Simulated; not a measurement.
# N2SbTh2, r2SCAN: a self-consistent calculation at fixed positions

Program: an electronic-structure code (development build), plane waves with its own PAW datasets. The cell is strained, with displaced atoms. It was generated, and needn't be a real material.

## Input

Lengths are in Å, energies in eV and positions fractional. Keys for the starting density, mixing and convergence are left out.

```yaml
crystal:
  lattice:
    - [-0.08901, 3.928792, 0.029485]
    - [4.108213, -0.08901, 0.032779]
    - [1.954673, 1.870483, -6.682821]
  atoms:
    - { symbol: "N", position: [0.304856, 0.734253, 0.489625] }
    - { symbol: "N", position: [0.805643, 0.223338, 0.491305] }
    - { symbol: Sb, position: [0.968172, 0.944432, 0.051488] }
    - { symbol: Th, position: [0.401598, 0.334474, 0.287336] }
    - { symbol: Th, position: [0.621261, 0.640577, 0.718734] }
kpoints:
  mp_grid: { grid: [5, 5, 3], shift: [0.5, 0.0, 0.5] }
magnetization:
  spin_polarized: false
scf:
  occupations: { method: fermi_dirac }
  lower_state_search: "off"
hamiltonian:
  pseudopotentials: { kind: paw }
  xc: r2scan
basis:
  ecutwfc: 500
```

## Result

- Free energy: -33764.1377 eV per cell, -6752.8275 eV per atom (its zero depends on the PAW datasets)
- Energy extrapolated to zero smearing: -33764.0804 eV per cell
- Valence electrons: 49
- k-points at the start of the run: 38
- Spin: not polarised

Electrons near each atom are the smooth valence density's integral over a sphere (radii in Å: N 1.02, Sb 1.40, Th 1.40). The spheres may overlap, only waves up to 11 Å⁻¹ are summed, and the values aren't ionic charges.

| Atom | Electrons |
|---|---|
| N 1 | 4.84 |
| N 2 | 4.81 |
| Sb 3 | 13.30 |
| Th 4 | 8.63 |
| Th 5 | 8.51 |

Long-wave Fourier components of the smooth valence density, as its integral over the cell times exp(-iG·r), in electrons:

| h k l | d, Å | Re | Im |
|---|---|---|---|
| 0 0 1 | 6.713 | -0.90 | -4.79 |
| 0 1 0 | 3.944 | 3.79 | 3.20 |
| 0 1 1 | 3.907 | 2.66 | -0.17 |
| 1 0 0 | 3.784 | 1.80 | 2.70 |
| 1 0 1 | 3.752 | 5.44 | -0.77 |
| 0 0 2 | 3.356 | 6.87 | -4.67 |
| 0 1 -1 | 3.050 | 14.1 | 6.28 |
| 0 1 2 | 3.000 | 15.3 | -2.25 |
| 1 0 -1 | 2.974 | 13.6 | 4.08 |
| 1 0 2 | 2.929 | 15.0 | -4.51 |
| 1 -1 0 | 2.902 | 9.36 | 0.86 |
| 1 1 1 | 2.776 | 8.00 | 2.81 |
| 1 -1 1 | 2.664 | 10.0 | -5.75 |
| 1 -1 -1 | 2.663 | 13.5 | -1.90 |

This state isn't known to be the ground state.
